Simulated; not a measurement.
# Si2Tm2Cu2, PBE: a self-consistent calculation at fixed positions

Program: an electronic-structure code (development build), plane waves with its own PAW datasets. The cell matches entry 1542220 of the Crystallography Open Database, at 1.033 times its volume per atom.

## Input

Lengths are in Å, energies in eV and positions fractional. Keys for the starting density, mixing and convergence are left out.

```yaml
crystal:
  lattice:
    - [4.179405, 0.0, 0.0]
    - [-2.089703, 3.619472, 0.0]
    - [0.0, 0.0, 7.250773]
  atoms:
    - { symbol: Si, position: [0.3333, 0.6667, 0.75] }
    - { symbol: Si, position: [0.6666, 0.3333, 0.25] }
    - { symbol: Tm, position: [0.0, 0.0, 0.0] }
    - { symbol: Tm, position: [0.0, 0.0, 0.5] }
    - { symbol: Cu, position: [0.3333, 0.6667, 0.25] }
    - { symbol: Cu, position: [0.6666, 0.3333, 0.75] }
kpoints:
  mp_grid: { grid: [5, 5, 3], shift: [0.0, 0.0, 0.0] }
magnetization:
  spin_polarized: false
scf:
  occupations: { method: fermi_dirac }
  lower_state_search: "off"
hamiltonian:
  pseudopotentials: { kind: paw }
  xc: pbe
basis:
  ecutwfc: 420
```

## Result

- Free energy: -40347.9263 eV per cell, -6724.6544 eV per atom (its zero depends on the PAW datasets)
- Energy extrapolated to zero smearing: -40347.5322 eV per cell
- Valence electrons: 92
- k-points at the start of the run: 18
- Spin: not polarised

Electrons near each atom are the smooth valence density's integral over a sphere (radii in Å: Si 1.40, Tm 1.40, Cu 1.40). The spheres may overlap, only waves up to 11 Å⁻¹ are summed, and the values aren't ionic charges.

| Atom | Electrons |
|---|---|
| Si 1 | 3.49 |
| Si 2 | 3.49 |
| Tm 3 | 20.96 |
| Tm 4 | 20.96 |
| Cu 5 | 18.80 |
| Cu 6 | 18.80 |

Long-wave Fourier components of the smooth valence density, as its integral over the cell times exp(-iG·r), in electrons:

| h k l | d, Å | Re | Im |
|---|---|---|---|
| 0 0 2 | 3.625 | -0.05 | 0.00 |
| 0 1 0 | 3.619 | 17.3 | 0.00 |
| 1 0 0 | 3.619 | 17.3 | -0.01 |
| 1 -1 0 | 3.619 | 17.3 | -0.01 |
| 0 1 1 | 3.238 | 23.7 | 0.00 |
| 0 1 -1 | 3.238 | -23.7 | 0.00 |
| 1 0 1 | 3.238 | -23.7 | -0.01 |
| 1 0 -1 | 3.238 | 23.7 | 0.01 |
| 1 -1 1 | 3.238 | 23.7 | 0.01 |
| 1 -1 -1 | 3.238 | -23.7 | -0.01 |
| 0 1 2 | 2.561 | 42.5 | 0.00 |
| 0 1 -2 | 2.561 | 42.5 | 0.00 |
| 1 0 2 | 2.561 | 42.5 | 0.00 |
| 1 0 -2 | 2.561 | 42.5 | 0.00 |

This state isn't known to be the ground state.
